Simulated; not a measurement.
# Au2Sr2As2, PBE: a self-consistent calculation at fixed positions

Program: an electronic-structure code (development build), plane waves with its own PAW datasets. The cell is a known structure type with other elements put in, then strained and with its atoms displaced. It was generated, and needn't be a real material.

## Input

Lengths are in Å, energies in eV and positions fractional. Keys for the starting density, mixing and convergence are left out.

```yaml
crystal:
  lattice:
    - [2.284303, 3.95964, -0.024177]
    - [-2.244702, 3.936777, -0.027274]
    - [0.005765, -0.055291, 8.300355]
  atoms:
    - { symbol: Au, position: [0.012809, 0.988573, 0.007619] }
    - { symbol: Au, position: [0.012105, 0.992778, 0.505667] }
    - { symbol: Sr, position: [0.329959, 0.351369, 0.255] }
    - { symbol: Sr, position: [0.67453, 0.661239, 0.75175] }
    - { symbol: As, position: [0.335509, 0.332384, 0.748488] }
    - { symbol: As, position: [0.659141, 0.672878, 0.25398] }
kpoints:
  mp_grid: { grid: [5, 5, 2], shift: [0.5, 0.0, 0.0] }
magnetization:
  spin_polarized: false
scf:
  occupations: { method: methfessel_paxton, width: 0.0919 }
  lower_state_search: "off"
hamiltonian:
  pseudopotentials: { kind: paw }
  xc: pbe
basis:
  ecutwfc: 420
```

## Result

- Free energy: -43098.8601 eV per cell, -7183.1433 eV per atom (its zero depends on the PAW datasets)
- Energy extrapolated to zero smearing: -43098.8602 eV per cell
- Valence electrons: 88
- k-points at the start of the run: 26
- Spin: not polarised

Electrons near each atom are the smooth valence density's integral over a sphere (radii in Å: Au 1.40, Sr 1.40, As 1.40). The spheres may overlap, only waves up to 11 Å⁻¹ are summed, and the values aren't ionic charges.

| Atom | Electrons |
|---|---|
| Au 1 | 17.68 |
| Au 2 | 17.68 |
| Sr 3 | 8.33 |
| Sr 4 | 8.33 |
| As 5 | 14.07 |
| As 6 | 14.07 |

Long-wave Fourier components of the smooth valence density, as the integral over the cell of the density times exp(-iG·r), in electrons:

| h k l | d, Å | Re | Im |
|---|---|---|---|
| 0 0 1 | 8.300 | -0.68 | -0.21 |
| 0 0 2 | 4.150 | -7.69 | -1.52 |
| 1 1 0 | 3.948 | 11.3 | -0.25 |
| 1 0 0 | 3.946 | 10.4 | -2.36 |
| 0 1 0 | 3.912 | 10.3 | 2.12 |
| 1 1 -1 | 3.583 | 9.82 | 0.95 |
| 1 0 -1 | 3.571 | -8.90 | -0.29 |
| 1 0 1 | 3.556 | 9.41 | 0.29 |
| 0 1 -1 | 3.549 | -10.2 | 0.51 |
| 1 1 1 | 3.547 | -9.35 | -0.46 |
| 0 1 1 | 3.528 | 10.6 | 0.26 |
| 1 1 -2 | 2.879 | 35.9 | 1.54 |
| 1 0 -2 | 2.867 | 37.3 | 0.57 |
| 0 1 -2 | 2.858 | 36.9 | 3.19 |

This state isn't known to be the ground state.
